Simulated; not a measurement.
# MoKRb2F6, r2SCAN +U: a self-consistent calculation at fixed positions

Program: an electronic-structure code (development build), plane waves with its own PAW datasets. The cell matches entry 1527539 of the Crystallography Open Database, at 1.005 times its volume per atom.

## Input

Lengths are in Å, energies in eV and positions fractional. Keys for the starting density, mixing and convergence are left out.

```yaml
crystal:
  lattice:
    - [0.0, 4.463421, 4.463421]
    - [4.463421, 0.0, 4.463421]
    - [4.463421, 4.463421, 0.0]
  atoms:
    - { symbol: Mo, position: [0.0, 0.0, 0.0] }
    - { symbol: K, position: [0.5, 0.5, 0.5] }
    - { symbol: Rb, position: [0.25, 0.25, 0.25] }
    - { symbol: Rb, position: [0.75, 0.75, 0.75] }
    - { symbol: F, position: [0.773, 0.227, 0.227] }
    - { symbol: F, position: [0.227, 0.773, 0.227] }
    - { symbol: F, position: [0.227, 0.773, 0.773] }
    - { symbol: F, position: [0.773, 0.227, 0.773] }
    - { symbol: F, position: [0.227, 0.227, 0.773] }
    - { symbol: F, position: [0.773, 0.773, 0.227] }
kpoints:
  mp_grid: { grid: [4, 4, 4], shift: [0.0, 0.0, 0.0] }
magnetization:
  spin_polarized: true
scf:
  occupations: { method: fermi_dirac }
hamiltonian:
  pseudopotentials: { kind: paw }
  xc: r2scan
  hubbard:
    projectors: all-electron-ortho-atomic
    sites: [{ species: Mo, l: d, u_eff: 1.13 }]
    double_counting: amf
basis:
  ecutwfc: 500
```

## Result

- Free energy: -17936.6224 eV per cell, -1793.6622 eV per atom (its zero depends on the PAW datasets)
- Energy extrapolated to zero smearing: -17936.6224 eV per cell
- Valence electrons: 83
- k-points at the start of the run: 8
- Spin: collinear
- Total spin moment of the cell: about 3.0 μB

Electrons near each atom are the smooth valence density's integral over a sphere (radii in Å: Mo 1.40, K 1.40, Rb 1.40, F 0.96). The spheres may overlap, only waves up to 11 Å⁻¹ are summed, and the values aren't ionic charges. The spin moments are the program's own, from other spheres that don't overlap.

| Atom | Electrons | Spin moment, μB |
|---|---|---|
| Mo 1 | 12.92 | 1.64 |
| K 2 | 7.98 | 0.00 |
| Rb 3 | 7.44 | 0.00 |
| Rb 4 | 7.44 | 0.00 |
| F 5 | 6.76 | 0.05 |
| F 6 | 6.76 | 0.05 |
| F 7 | 6.76 | 0.05 |
| F 8 | 6.76 | 0.05 |
| F 9 | 6.76 | 0.05 |
| F 10 | 6.76 | 0.05 |

Eigenvalues of the Hubbard occupation matrices (spin up; spin down):

- Mo 1 4d: 0.23 0.23 0.98 0.98 0.98; 0.12 0.12 0.12 0.23 0.23

Long-wave Fourier components of the smooth valence density, as its integral over the cell times exp(-iG·r), in electrons:

| h k l | d, Å | Re | Im |
|---|---|---|---|
| 0 0 1 | 5.154 | 9.50 | 0.00 |
| 0 1 0 | 5.154 | 9.50 | 0.00 |
| 1 0 0 | 5.154 | 9.50 | 0.00 |
| 1 1 1 | 5.154 | 9.50 | 0.00 |
| 0 1 1 | 4.463 | 18.1 | 0.00 |
| 1 0 1 | 4.463 | 18.1 | 0.00 |
| 1 1 0 | 4.463 | 18.1 | 0.00 |
| 1 2 1 | 3.156 | 11.8 | 0.00 |
| 2 1 1 | 3.156 | 11.8 | 0.00 |
| 0 1 -1 | 3.156 | 11.8 | 0.00 |
| 1 0 -1 | 3.156 | 11.8 | 0.00 |
| 1 1 2 | 3.156 | 11.8 | 0.00 |
| 1 -1 0 | 3.156 | 11.8 | 0.00 |
| 0 1 2 | 2.692 | 0.89 | 0.00 |

This state isn't known to be the ground state.
